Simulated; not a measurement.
# Pr2Co2AlC, a composed functional: a self-consistent calculation at fixed positions

Program: an electronic-structure code (development build), plane waves with its own PAW datasets. The cell is strained, with displaced atoms. It was generated, and needn't be a real material.

## Input

Lengths are in Å, energies in eV and positions fractional. Keys for the starting density, mixing and convergence are left out.

```yaml
crystal:
  lattice:
    - [-2.072156, 3.039656, 4.459168]
    - [4.182397, 0.008933, 0.011604]
    - [2.085386, 3.097752, -4.493162]
  atoms:
    - { symbol: Pr, position: [0.2015, 0.719282, 0.810495] }
    - { symbol: Pr, position: [0.826304, 0.359051, 0.187221] }
    - { symbol: Co, position: [0.280546, 0.982136, 0.292114] }
    - { symbol: Co, position: [0.708942, 0.021142, 0.725742] }
    - { symbol: Al, position: [0.530619, 0.528362, 0.485564] }
    - { symbol: C, position: [0.985723, 0.017106, 0.988953] }
kpoints:
  mp_grid: { grid: [4, 5, 4], shift: [0.5, 0.0, 0.5] }
magnetization:
  spin_polarized: false
scf:
  occupations: { method: fermi_dirac }
  lower_state_search: "off"
hamiltonian:
  pseudopotentials: { kind: paw }
  xc: { exchange: { rpw86: 0.46, b88: 0.54 }, correlation: pbe }
basis:
  ecutwfc: 420
```

## Result

- Free energy: -25033.4150 eV per cell, -4172.2358 eV per atom (its zero depends on the PAW datasets)
- Energy extrapolated to zero smearing: -25032.9487 eV per cell
- Valence electrons: 67
- k-points at the start of the run: 40
- Spin: not polarised

Electrons near each atom are the smooth valence density's integral over a sphere (radii in Å: Pr 1.40, Co 1.39, Al 1.40, C 1.06). The spheres may overlap, only waves up to 11 Å⁻¹ are summed, and the values aren't ionic charges.

| Atom | Electrons |
|---|---|
| Pr 1 | 10.40 |
| Pr 2 | 10.43 |
| Co 3 | 17.01 |
| Co 4 | 17.38 |
| Al 5 | 2.23 |
| C 6 | 4.10 |

Long-wave Fourier components of the smooth valence density, as its integral over the cell times exp(-iG·r), in electrons:

| h k l | d, Å | Re | Im |
|---|---|---|---|
| 0 0 1 | 5.090 | 2.35 | 0.46 |
| 1 0 0 | 5.038 | 1.92 | -0.19 |
| 1 0 -1 | 4.482 | 22.0 | 3.45 |
| 0 1 0 | 3.798 | 23.5 | 1.19 |
| 1 -1 -1 | 3.782 | 24.5 | 2.52 |
| 0 1 1 | 3.463 | -11.7 | 3.17 |
| 1 -1 0 | 3.449 | -18.9 | -2.00 |
| 1 0 1 | 3.068 | -8.70 | -0.06 |
| 0 1 -1 | 2.748 | 1.05 | -2.46 |
| 1 -1 -2 | 2.742 | 8.04 | 0.84 |
| 1 1 0 | 2.738 | 6.21 | -2.33 |
| 2 -1 -1 | 2.719 | 1.09 | -0.30 |
| 1 0 -2 | 2.698 | -11.3 | 0.22 |
| 2 0 -1 | 2.675 | -12.2 | 1.18 |

This state isn't known to be the ground state.
